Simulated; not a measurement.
# AuY, PBE: a self-consistent calculation at fixed positions

Program: an electronic-structure code (development build), plane waves with its own PAW datasets. The cell matches entry 1510318 of the Crystallography Open Database, at 1.037 times its volume per atom.

## Input

Lengths are in Å, energies in eV and positions fractional. Keys for the starting density, mixing and convergence are left out.

```yaml
crystal:
  lattice:
    - [3.601864, 0.0, 0.0]
    - [0.0, 3.601864, 0.0]
    - [0.0, 0.0, 3.601864]
  atoms:
    - { symbol: Au, position: [0.0, 0.0, 0.0] }
    - { symbol: "Y", position: [0.5, 0.5, 0.5] }
kpoints:
  mp_grid: { grid: [5, 5, 5], shift: [0.0, 0.0, 0.0] }
magnetization:
  spin_polarized: false
scf:
  occupations: { method: fermi_dirac }
  lower_state_search: "off"
hamiltonian:
  pseudopotentials: { kind: paw }
  xc: pbe
basis:
  ecutwfc: 420
```

## Result

- Free energy: -16999.8125 eV per cell, -8499.9063 eV per atom (its zero depends on the PAW datasets)
- Energy extrapolated to zero smearing: -16999.7965 eV per cell
- Valence electrons: 30
- k-points at the start of the run: 10
- Spin: not polarised

Electrons near each atom are the smooth valence density's integral over a sphere (radii in Å: Au 1.40, Y 1.40). The spheres may overlap, only waves up to 11 Å⁻¹ are summed, and the values aren't ionic charges.

| Atom | Electrons |
|---|---|
| Au 1 | 17.87 |
| Y 2 | 8.82 |

Long-wave Fourier components of the smooth valence density, as its integral over the cell times exp(-iG·r), in electrons:

| h k l | d, Å | Re | Im |
|---|---|---|---|
| 0 0 1 | 3.602 | 7.22 | 0.00 |
| 0 1 0 | 3.602 | 7.22 | 0.00 |
| 1 0 0 | 3.602 | 7.22 | 0.00 |
| 0 1 1 | 2.547 | 14.1 | 0.00 |
| 0 1 -1 | 2.547 | 14.1 | 0.00 |
| 1 0 1 | 2.547 | 14.1 | 0.00 |
| 1 0 -1 | 2.547 | 14.1 | 0.00 |
| 1 1 0 | 2.547 | 14.1 | 0.00 |
| 1 -1 0 | 2.547 | 14.1 | 0.00 |
| 1 1 1 | 2.079 | 4.26 | 0.00 |
| 1 1 -1 | 2.079 | 4.26 | 0.00 |
| 1 -1 1 | 2.079 | 4.26 | 0.00 |
| 1 -1 -1 | 2.079 | 4.26 | 0.00 |
| 0 0 2 | 1.801 | 7.98 | 0.00 |

This state isn't known to be the ground state.
